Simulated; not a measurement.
# S7KP2Co, a composed functional: a self-consistent calculation at fixed positions

Program: an electronic-structure code (development build), plane waves with its own PAW datasets. The cell is a known structure type with other elements put in, at an estimated volume. It was generated, and needn't be a real material.

## Input

Lengths are in Å, energies in eV and positions fractional. Keys for the starting density, mixing and convergence are left out.

```yaml
crystal:
  lattice:
    - [4.344728, 4.949423, 0.0]
    - [4.344728, -4.949423, 0.0]
    - [0.970829, 0.0, -6.195366]
  atoms:
    - { symbol: S, position: [0.7083, 0.6281, 0.296] }
    - { symbol: S, position: [0.3719, 0.2917, 0.704] }
    - { symbol: S, position: [0.8905, 0.5137, 0.824] }
    - { symbol: S, position: [0.4863, 0.1095, 0.176] }
    - { symbol: K, position: [0.916, 0.084, 0.5] }
    - { symbol: P, position: [0.9627, 0.6395, 0.0868] }
    - { symbol: P, position: [0.3605, 0.0373, 0.9132] }
    - { symbol: Co, position: [0.5, 0.5, 0.0] }
    - { symbol: S, position: [0.0375, 0.9625, 0.0] }
    - { symbol: S, position: [0.1772, 0.5294, 0.2538] }
    - { symbol: S, position: [0.4706, 0.8228, 0.7462] }
kpoints:
  mp_grid: { grid: [3, 3, 3], shift: [0.0, 0.0, 0.0] }
magnetization:
  spin_polarized: false
scf:
  occupations: { method: fermi_dirac }
  lower_state_search: "off"
hamiltonian:
  pseudopotentials: { kind: paw }
  xc: { exchange: { pbe: 0.25, rpbe: 0.75 }, correlation: pbe }
basis:
  ecutwfc: 420
```

## Result

- Free energy: -14523.2353 eV per cell, -1320.2941 eV per atom (its zero depends on the PAW datasets)
- Energy extrapolated to zero smearing: -14523.1951 eV per cell
- Valence electrons: 78
- k-points at the start of the run: 10
- Spin: not polarised

Electrons near each atom are the smooth valence density's integral over a sphere (radii in Å: S 1.32, K 1.40, P 1.39, Co 1.39). The spheres may overlap, only waves up to 11 Å⁻¹ are summed, and the values aren't ionic charges.

| Atom | Electrons |
|---|---|
| S 1 | 5.42 |
| S 2 | 5.42 |
| S 3 | 5.41 |
| S 4 | 5.41 |
| K 5 | 7.80 |
| P 6 | 5.72 |
| P 7 | 5.72 |
| Co 8 | 16.09 |
| S 9 | 5.55 |
| S 10 | 5.43 |
| S 11 | 5.43 |

Long-wave Fourier components of the smooth valence density, as its integral over the cell times exp(-iG·r), in electrons:

| h k l | d, Å | Re | Im |
|---|---|---|---|
| 1 0 0 | 6.486 | -11.6 | -0.87 |
| 0 1 0 | 6.486 | -11.6 | 0.87 |
| 0 0 1 | 6.195 | 21.0 | 0.00 |
| 1 -1 0 | 4.949 | 15.4 | -5.22 |
| 0 1 1 | 4.767 | -12.1 | 8.69 |
| 1 0 1 | 4.767 | -12.1 | -8.69 |
| 1 1 0 | 4.292 | 7.17 | 0.00 |
| 1 0 -1 | 4.239 | -17.0 | -1.15 |
| 0 1 -1 | 4.239 | -17.0 | 1.15 |
| 1 -1 1 | 3.867 | 8.23 | -12.1 |
| 1 -1 -1 | 3.867 | 8.23 | -12.1 |
| 1 1 1 | 3.816 | 12.5 | 0.00 |
| 1 1 -1 | 3.297 | 1.65 | 0.00 |
| 2 0 0 | 3.243 | 21.2 | 9.59 |

This state isn't known to be the ground state.
